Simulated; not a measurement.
# Mn6O8, a composed functional: a self-consistent calculation at fixed positions

Program: an electronic-structure code (development build), plane waves with its own PAW datasets. The cell is strained, with displaced atoms. It was generated, and needn't be a real material.

## Input

Lengths are in Å, energies in eV and positions fractional. Keys for the starting density, mixing and convergence are left out.

```yaml
crystal:
  lattice:
    - [-0.039001, 5.771052, 0.125441]
    - [5.594118, -0.039001, -0.025364]
    - [2.798333, 2.76328, -4.651221]
  atoms:
    - { symbol: Mn, position: [0.010607, 0.980614, 0.015808], spin: 4.5 }
    - { symbol: Mn, position: [0.771306, 0.253565, 0.491436], spin: 4.5 }
    - { symbol: Mn, position: [0.407551, 0.580094, 0.753764], spin: 4.5 }
    - { symbol: Mn, position: [0.368343, 0.145035, 0.228678], spin: 4.5 }
    - { symbol: Mn, position: [0.850502, 0.627938, 0.736707], spin: 4.5 }
    - { symbol: Mn, position: [0.389382, 0.649167, 0.213019], spin: 4.5 }
    - { symbol: O, position: [0.583981, 0.344406, 0.279516] }
    - { symbol: O, position: [0.113844, 0.349242, 0.815842] }
    - { symbol: O, position: [0.128455, 0.368917, 0.250066] }
    - { symbol: O, position: [0.10787, 0.88059, 0.740727] }
    - { symbol: O, position: [0.141021, 0.882507, 0.255469] }
    - { symbol: O, position: [0.645311, 0.398577, 0.741451] }
    - { symbol: O, position: [0.618696, 0.873076, 0.269761] }
    - { symbol: O, position: [0.632612, 0.884434, 0.756447] }
kpoints:
  mp_grid: { grid: [4, 4, 4], shift: [0.5, 0.5, 0.0] }
magnetization:
  spin_polarized: true
scf:
  occupations: { method: fermi_dirac }
hamiltonian:
  pseudopotentials: { kind: paw }
  xc: { exchange: { slater: 0.41, rpw86: 0.59 }, correlation: pbe }
basis:
  ecutwfc: 420
```

## Result

- Free energy: -27770.9601 eV per cell, -1983.6400 eV per atom (its zero depends on the PAW datasets)
- Energy extrapolated to zero smearing: -27770.8714 eV per cell
- Valence electrons: 138
- k-points at the start of the run: 32
- Spin: collinear
- Total spin moment of the cell: about 0.6 μB

Electrons near each atom are the smooth valence density's integral over a sphere (radii in Å: Mn 1.40, O 0.95). The spheres may overlap, only waves up to 11 Å⁻¹ are summed, and the values aren't ionic charges. The spin moments are the program's own, from other spheres that don't overlap.

| Atom | Electrons | Spin moment, μB |
|---|---|---|
| Mn 1 | 15.59 | -2.79 |
| Mn 2 | 15.39 | 3.08 |
| Mn 3 | 15.25 | 2.69 |
| Mn 4 | 15.26 | -2.82 |
| Mn 5 | 15.23 | -2.73 |
| Mn 6 | 14.70 | 3.17 |
| O 7 | 5.68 | -0.05 |
| O 8 | 5.70 | 0.03 |
| O 9 | 5.75 | 0.04 |
| O 10 | 5.61 | -0.05 |
| O 11 | 5.80 | -0.04 |
| O 12 | 5.93 | -0.01 |
| O 13 | 5.62 | 0.05 |
| O 14 | 5.73 | 0.04 |

Long-wave Fourier components of the smooth valence density, as its integral over the cell times exp(-iG·r), in electrons:

| h k l | d, Å | Re | Im |
|---|---|---|---|
| 1 0 0 | 5.013 | -7.27 | -2.85 |
| 0 1 1 | 4.824 | -5.30 | -8.61 |
| 1 0 1 | 4.822 | -13.7 | -3.63 |
| 0 1 0 | 4.788 | -5.70 | 3.00 |
| 0 0 1 | 4.698 | 3.70 | -1.80 |
| 1 -1 0 | 4.042 | 10.2 | -1.86 |
| 1 1 1 | 3.988 | 0.78 | 1.17 |
| 1 -1 -1 | 3.121 | 19.5 | -4.16 |
| 1 1 0 | 3.077 | 20.0 | -3.78 |
| 1 -1 1 | 3.010 | 21.6 | 7.86 |
| 1 1 2 | 3.005 | 19.3 | -3.18 |
| 2 0 1 | 2.883 | 20.9 | -2.85 |
| 1 0 -1 | 2.804 | 25.4 | -27.6 |
| 0 2 1 | 2.797 | 18.3 | 11.3 |

This state isn't known to be the ground state.
